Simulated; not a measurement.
# S2Si4Ho4, PBE: a self-consistent calculation at fixed positions

Program: an electronic-structure code (development build), plane waves with its own PAW datasets. The cell is a known structure type with other elements put in, then strained and with its atoms displaced. It was generated, and needn't be a real material.

## Input

Lengths are in Å, energies in eV and positions fractional. Keys for the starting density, mixing and convergence are left out.

```yaml
crystal:
  lattice:
    - [-0.102218, 4.44562, 0.040456]
    - [5.561629, -2.351852, -0.111614]
    - [-0.40858, 2.149569, -9.389429]
  atoms:
    - { symbol: S, position: [0.29967, 0.920713, 0.372014] }
    - { symbol: S, position: [0.706309, 0.066513, 0.641532] }
    - { symbol: Si, position: [0.32646, 0.257541, 0.575189] }
    - { symbol: Si, position: [0.711895, 0.757288, 0.462717] }
    - { symbol: Si, position: [0.622386, 0.915956, 0.889859] }
    - { symbol: Si, position: [0.515632, 0.139014, 0.103125] }
    - { symbol: Ho, position: [0.96936, 0.683658, 0.714374] }
    - { symbol: Ho, position: [0.054214, 0.325357, 0.312091] }
    - { symbol: Ho, position: [0.257519, 0.292384, 0.875133] }
    - { symbol: Ho, position: [0.857635, 0.755933, 0.121559] }
kpoints:
  mp_grid: { grid: [5, 3, 2], shift: [0.5, 0.0, 0.5] }
magnetization:
  spin_polarized: false
scf:
  occupations: { method: fermi_dirac }
  lower_state_search: "off"
hamiltonian:
  pseudopotentials: { kind: paw }
  xc: pbe
basis:
  ecutwfc: 420
```

## Result

- Free energy: -49618.5327 eV per cell, -4961.8533 eV per atom (its zero depends on the PAW datasets)
- Energy extrapolated to zero smearing: -49617.1744 eV per cell
- Valence electrons: 112
- k-points at the start of the run: 15
- Spin: not polarised

Electrons near each atom are the smooth valence density's integral over a sphere (radii in Å: S 1.32, Si 1.40, Ho 1.40). The spheres may overlap, only waves up to 11 Å⁻¹ are summed, and the values aren't ionic charges.

| Atom | Electrons |
|---|---|
| S 1 | 5.27 |
| S 2 | 5.35 |
| Si 3 | 3.14 |
| Si 4 | 3.19 |
| Si 5 | 3.36 |
| Si 6 | 3.25 |
| Ho 7 | 18.98 |
| Ho 8 | 18.88 |
| Ho 9 | 18.99 |
| Ho 10 | 18.91 |

Long-wave Fourier components of the smooth valence density, as its integral over the cell times exp(-iG·r), in electrons:

| h k l | d, Å | Re | Im |
|---|---|---|---|
| 0 0 1 | 9.413 | 8.16 | 2.52 |
| 0 1 0 | 5.505 | -6.88 | 0.64 |
| 0 1 -1 | 4.798 | 3.06 | 4.45 |
| 0 1 1 | 4.707 | -3.64 | -0.66 |
| 0 0 2 | 4.707 | -23.1 | 3.94 |
| 1 -1 0 | 4.095 | 19.7 | -5.36 |
| 1 -1 1 | 4.081 | 35.5 | -4.70 |
| 1 0 0 | 3.982 | 32.9 | -4.03 |
| 1 0 1 | 3.944 | 4.62 | -5.81 |
| 0 1 -2 | 3.617 | -27.8 | 4.54 |
| 0 1 2 | 3.539 | 48.0 | -8.02 |
| 1 -1 -1 | 3.496 | 4.91 | -7.60 |
| 1 -1 2 | 3.471 | -20.3 | 4.32 |
| 1 0 -1 | 3.442 | -9.04 | 5.65 |

This state isn't known to be the ground state.
